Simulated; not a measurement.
# F6KYCs2, PBE: a self-consistent calculation at fixed positions

Program: an electronic-structure code (development build), plane waves with its own PAW datasets. The cell is disordered. It was generated, and needn't be a real material.

## Input

Lengths are in Å, energies in eV and positions fractional. Keys for the starting density, mixing and convergence are left out.

```yaml
crystal:
  lattice:
    - [5.333569, 1.004395, 0.262385]
    - [-0.276706, 6.870302, -0.047777]
    - [-0.228624, -0.406215, 6.488134]
  atoms:
    - { symbol: F, position: [0.035831, 0.088432, 0.514395] }
    - { symbol: F, position: [0.644955, 0.188144, 0.143778] }
    - { symbol: F, position: [0.058974, 0.365299, 0.627972] }
    - { symbol: F, position: [0.8321, 0.973126, 0.051013] }
    - { symbol: F, position: [0.82871, 0.410843, 0.816274] }
    - { symbol: F, position: [0.51485, 0.524412, 0.375176] }
    - { symbol: K, position: [0.536639, 0.698212, 0.025424] }
    - { symbol: "Y", position: [0.112783, 0.728468, 0.609318] }
    - { symbol: Cs, position: [0.531055, 0.114397, 0.667658] }
    - { symbol: Cs, position: [0.118157, 0.334232, 0.183284] }
kpoints:
  mp_grid: { grid: [4, 3, 3], shift: [0.0, 0.0, 0.5] }
magnetization:
  spin_polarized: false
scf:
  occupations: { method: gaussian, width: 0.2261 }
  lower_state_search: "off"
hamiltonian:
  pseudopotentials: { kind: paw }
  xc: pbe
basis:
  ecutwfc: 420
```

## Result

- Free energy: -21577.9028 eV per cell, -2157.7903 eV per atom (its zero depends on the PAW datasets)
- Energy extrapolated to zero smearing: -21577.8063 eV per cell
- Valence electrons: 80
- k-points at the start of the run: 19
- Spin: not polarised

Electrons near each atom are the smooth valence density's integral over a sphere (radii in Å: F 0.96, K 1.40, Y 1.40, Cs 1.40). The spheres may overlap, only waves up to 11 Å⁻¹ are summed, and the values aren't ionic charges.

| Atom | Electrons |
|---|---|
| F 1 | 6.64 |
| F 2 | 6.60 |
| F 3 | 6.64 |
| F 4 | 6.58 |
| F 5 | 6.64 |
| F 6 | 6.61 |
| K 7 | 7.85 |
| Y 8 | 8.55 |
| Cs 9 | 6.69 |
| Cs 10 | 6.71 |

Long-wave Fourier components of the smooth valence density, as its integral over the cell times exp(-iG·r), in electrons:

| h k l | d, Å | Re | Im |
|---|---|---|---|
| 0 1 0 | 6.787 | -3.92 | -11.1 |
| 0 0 1 | 6.489 | -2.67 | 3.36 |
| 1 0 0 | 5.376 | 5.99 | 7.08 |
| 0 1 -1 | 4.861 | 4.51 | 3.46 |
| 1 1 0 | 4.548 | 7.25 | -1.69 |
| 0 1 1 | 4.537 | 1.31 | 1.34 |
| 1 0 1 | 4.165 | -8.22 | 26.9 |
| 1 0 -1 | 4.115 | -12.1 | 5.35 |
| 1 -1 0 | 3.944 | -2.09 | 11.2 |
| 1 1 -1 | 3.789 | -7.66 | 7.85 |
| 1 1 1 | 3.663 | 1.26 | -5.36 |
| 1 -1 1 | 3.446 | 5.29 | -7.17 |
| 0 2 0 | 3.394 | 0.17 | -3.42 |
| 1 -1 -1 | 3.300 | -9.15 | 19.1 |

This state isn't known to be the ground state.
